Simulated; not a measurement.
# ThTe, PBE: a self-consistent calculation at fixed positions

Program: an electronic-structure code (development build), plane waves with its own PAW datasets. The cell matches entry 1539714 of the Crystallography Open Database, at 1.011 times its volume per atom.

## Input

Lengths are in Å, energies in eV and positions fractional. Keys for the starting density, mixing and convergence are left out.

```yaml
crystal:
  lattice:
    - [3.852024, 0.0, 0.0]
    - [0.0, 3.852024, 0.0]
    - [0.0, 0.0, 3.852024]
  atoms:
    - { symbol: Th, position: [0.0, 0.0, 0.0] }
    - { symbol: Te, position: [0.5, 0.5, 0.5] }
kpoints:
  mp_grid: { grid: [5, 5, 5], shift: [0.0, 0.0, 0.0] }
magnetization:
  spin_polarized: false
scf:
  occupations: { method: fermi_dirac }
  lower_state_search: "off"
hamiltonian:
  pseudopotentials: { kind: paw }
  xc: pbe
basis:
  ecutwfc: 420
```

## Result

- Free energy: -20215.8006 eV per cell, -10107.9003 eV per atom (its zero depends on the PAW datasets)
- Energy extrapolated to zero smearing: -20215.7687 eV per cell
- Valence electrons: 28
- k-points at the start of the run: 10
- Spin: not polarised

Electrons near each atom are the smooth valence density's integral over a sphere (radii in Å: Th 1.40, Te 1.40). The spheres may overlap, only waves up to 11 Å⁻¹ are summed, and the values aren't ionic charges.

| Atom | Electrons |
|---|---|
| Th 1 | 8.57 |
| Te 2 | 14.23 |

Long-wave Fourier components of the smooth valence density, as its integral over the cell times exp(-iG·r), in electrons:

| h k l | d, Å | Re | Im |
|---|---|---|---|
| 0 0 1 | 3.852 | -5.53 | 0.00 |
| 0 1 0 | 3.852 | -5.53 | 0.00 |
| 1 0 0 | 3.852 | -5.53 | 0.00 |
| 0 1 1 | 2.724 | 11.6 | 0.00 |
| 0 1 -1 | 2.724 | 11.6 | 0.00 |
| 1 0 1 | 2.724 | 11.6 | 0.00 |
| 1 0 -1 | 2.724 | 11.6 | 0.00 |
| 1 1 0 | 2.724 | 11.6 | 0.00 |
| 1 -1 0 | 2.724 | 11.6 | 0.00 |
| 1 1 1 | 2.224 | -5.26 | 0.00 |
| 1 1 -1 | 2.224 | -5.26 | 0.00 |
| 1 -1 1 | 2.224 | -5.26 | 0.00 |
| 1 -1 -1 | 2.224 | -5.26 | 0.00 |
| 0 0 2 | 1.926 | 6.60 | 0.00 |

This state isn't known to be the ground state.
